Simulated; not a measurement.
# Si4Fe2, PBE: a self-consistent calculation at fixed positions

Program: an electronic-structure code (development build), plane waves with its own PAW datasets. The cell is a known structure type with other elements put in, then strained and with its atoms displaced. It was generated, and needn't be a real material.

## Input

Lengths are in Å, energies in eV and positions fractional. Keys for the starting density, mixing and convergence are left out.

```yaml
crystal:
  lattice:
    - [-2.755933, 2.805355, 2.523022]
    - [2.699917, -2.673725, 2.304154]
    - [2.810348, 2.72814, -2.36949]
  atoms:
    - { symbol: Si, position: [0.648736, 0.19843, 0.898249] }
    - { symbol: Si, position: [0.190087, 0.329334, 0.507264] }
    - { symbol: Si, position: [0.326643, 0.830258, 0.120609] }
    - { symbol: Si, position: [0.838242, 0.650579, 0.553547] }
    - { symbol: Fe, position: [0.261833, 0.289295, 0.016848] }
    - { symbol: Fe, position: [0.789173, 0.743335, 0.981835] }
kpoints:
  mp_grid: { grid: [5, 5, 5], shift: [0.0, 0.0, 0.0] }
magnetization:
  spin_polarized: false
scf:
  occupations: { method: methfessel_paxton, width: 0.1788 }
  lower_state_search: "off"
hamiltonian:
  pseudopotentials: { kind: paw }
  xc: pbe
basis:
  ecutwfc: 420
```

## Result

- Free energy: -11503.8605 eV per cell, -1917.3101 eV per atom (its zero depends on the PAW datasets)
- Energy extrapolated to zero smearing: -11503.8615 eV per cell
- Valence electrons: 48
- k-points at the start of the run: 63
- Spin: not polarised

Electrons near each atom are the smooth valence density's integral over a sphere (radii in Å: Si 1.40, Fe 1.40). The spheres may overlap, only waves up to 11 Å⁻¹ are summed, and the values aren't ionic charges.

| Atom | Electrons |
|---|---|
| Si 1 | 3.99 |
| Si 2 | 3.68 |
| Si 3 | 3.94 |
| Si 4 | 3.97 |
| Fe 5 | 16.84 |
| Fe 6 | 17.00 |

Long-wave Fourier components of the smooth valence density, as its integral over the cell times exp(-iG·r), in electrons:

| h k l | d, Å | Re | Im |
|---|---|---|---|
| 0 0 1 | 3.942 | 25.3 | 0.70 |
| 1 -1 0 | 3.862 | 23.6 | -2.40 |
| 1 0 0 | 3.737 | 1.92 | -0.63 |
| 1 0 -1 | 3.672 | 4.33 | -0.88 |
| 0 1 0 | 3.585 | -4.15 | 0.18 |
| 0 1 -1 | 3.537 | 0.27 | 0.65 |
| 1 -1 1 | 2.763 | 20.1 | -1.12 |
| 1 -1 -1 | 2.754 | 18.2 | -1.80 |
| 1 1 -1 | 2.410 | -17.6 | 5.54 |
| 1 0 1 | 2.249 | -1.42 | 0.18 |
| 2 -1 0 | 2.239 | 6.45 | -1.29 |
| 2 -1 -1 | 2.222 | 7.21 | -1.71 |
| 0 1 1 | 2.212 | -4.08 | 0.36 |
| 1 0 -2 | 2.207 | 5.87 | -0.89 |

This state isn't known to be the ground state.
